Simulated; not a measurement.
# Cl6W, a composed functional: a self-consistent calculation at fixed positions

Program: an electronic-structure code (development build), plane waves with its own PAW datasets. The cell is a crystal's, with a point defect. It was generated, and needn't be a real material.

## Input

Lengths are in Å, energies in eV and positions fractional. Keys for the starting density, mixing and convergence are left out.

```yaml
crystal:
  lattice:
    - [3.122268, 5.54981, 0.07519]
    - [-2.977357, 5.466145, 0.024966]
    - [-2.979793, 1.846967, 5.579677]
  atoms:
    - { symbol: Cl, position: [0.988658, 0.984617, 0.977734] }
    - { symbol: Cl, position: [0.40471, 0.82761, 0.2276] }
    - { symbol: Cl, position: [0.757536, 0.196386, 0.227176] }
    - { symbol: Cl, position: [0.080935, 0.578412, 0.239684] }
    - { symbol: Cl, position: [0.647981, 0.206318, 0.720581] }
    - { symbol: W, position: [0.207913, 0.86201, 0.74883] }
    - { symbol: Cl, position: [0.893201, 0.484676, 0.773697] }
kpoints:
  mp_grid: { grid: [4, 4, 3], shift: [0.0, 0.5, 0.5] }
magnetization:
  spin_polarized: false
scf:
  occupations: { method: fermi_dirac }
  lower_state_search: "off"
hamiltonian:
  pseudopotentials: { kind: paw }
  xc: { exchange: rpw86, correlation: lda }
total_charge: 2
basis:
  ecutwfc: 420
```

## Result

- Free energy: -17220.3463 eV per cell, -2460.0495 eV per atom (its zero depends on the PAW datasets)
- Energy extrapolated to zero smearing: -17220.1244 eV per cell
- Valence electrons: 54
- k-points at the start of the run: 24
- Spin: not polarised

Electrons near each atom are the smooth valence density's integral over a sphere (radii in Å: Cl 1.28, W 1.40). The spheres may overlap, only waves up to 11 Å⁻¹ are summed, and the values aren't ionic charges.

| Atom | Electrons |
|---|---|
| Cl 1 | 6.60 |
| Cl 2 | 5.88 |
| Cl 3 | 5.91 |
| Cl 4 | 6.10 |
| Cl 5 | 6.05 |
| W 6 | 11.72 |
| Cl 7 | 5.92 |

Long-wave Fourier components of the smooth valence density, as its integral over the cell times exp(-iG·r), in electrons:

| h k l | d, Å | Re | Im |
|---|---|---|---|
| 0 0 1 | 5.587 | 7.22 | 5.77 |
| 1 1 0 | 5.203 | 16.9 | -2.41 |
| 1 0 0 | 5.171 | 9.57 | -2.16 |
| 0 1 1 | 5.024 | 4.12 | 5.39 |
| 1 1 1 | 4.641 | 8.56 | 5.63 |
| 1 0 -1 | 4.489 | 3.63 | -3.75 |
| 0 1 0 | 4.475 | 7.07 | 4.66 |
| 1 0 1 | 3.347 | 6.32 | 3.19 |
| 1 1 -1 | 3.305 | -0.35 | -5.73 |
| 0 1 2 | 3.273 | 0.29 | -4.05 |
| 2 1 0 | 3.182 | -5.36 | -0.34 |
| 1 2 1 | 3.108 | -8.55 | 7.92 |
| 1 -1 -1 | 3.049 | -9.70 | 0.12 |
| 1 1 2 | 2.887 | -3.59 | 1.56 |

This state isn't known to be the ground state.
